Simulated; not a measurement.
# YCd, a composed functional: a self-consistent calculation at fixed positions

Program: an electronic-structure code (development build), plane waves with its own PAW datasets. The cell matches entry 1524798 of the Crystallography Open Database, at 1.004 times its volume per atom.

## Input

Lengths are in Å, energies in eV and positions fractional. Keys for the starting density, mixing and convergence are left out.

```yaml
crystal:
  lattice:
    - [3.724265, 0.0, 0.0]
    - [0.0, 3.724265, 0.0]
    - [0.0, 0.0, 3.724265]
  atoms:
    - { symbol: "Y", position: [0.5, 0.5, 0.5] }
    - { symbol: Cd, position: [0.0, 0.0, 0.0] }
kpoints:
  mp_grid: { grid: [3, 3, 3], shift: [0, 0, 0] }
magnetization:
  spin_polarized: false
scf:
  occupations: { method: fermi_dirac }
hamiltonian:
  pseudopotentials: { kind: paw }
  xc:
    exchange: pbe
    correlation: pbe
    exx: { coeff: 0.325, omega: 0.2 }
basis:
  ecutwfc: 420
```

## Result

The hybrid ran on the mesh above. Its free energy and density were then corrected to a 5×5×5 mesh, by adding the change that a PBE run showed between the two meshes.

- Free energy: -12111.8536 eV per cell, -6055.9268 eV per atom (its zero depends on the PAW datasets)
- Valence electrons: 31
- k-points at the start of the run: 4
- Spin: not polarised

Electrons near each atom are the smooth valence density's integral over a sphere (radii in Å: Y 1.40, Cd 1.40). The spheres may overlap, only waves up to 11 Å⁻¹ are summed, and the values aren't ionic charges.

| Atom | Electrons |
|---|---|
| Y 1 | 8.73 |
| Cd 2 | 18.84 |

Long-wave Fourier components of the smooth valence density, as its integral over the cell times exp(-iG·r), in electrons:

| h k l | d, Å | Re | Im |
|---|---|---|---|
| 0 0 1 | 3.724 | 8.89 | 0.00 |
| 0 1 0 | 3.724 | 8.89 | 0.00 |
| 1 0 0 | 3.724 | 8.89 | 0.00 |
| 0 1 1 | 2.634 | 16.6 | 0.00 |
| 0 1 -1 | 2.634 | 16.6 | 0.00 |
| 1 0 1 | 2.634 | 16.6 | 0.00 |
| 1 0 -1 | 2.634 | 16.6 | 0.00 |
| 1 1 0 | 2.634 | 16.6 | 0.00 |
| 1 -1 0 | 2.634 | 16.6 | 0.00 |
| 1 1 1 | 2.150 | 6.63 | 0.00 |
| 1 1 -1 | 2.150 | 6.63 | 0.00 |
| 1 -1 1 | 2.150 | 6.63 | 0.00 |
| 1 -1 -1 | 2.150 | 6.63 | 0.00 |
| 0 0 2 | 1.862 | 10.9 | 0.00 |

This state isn't known to be the ground state.
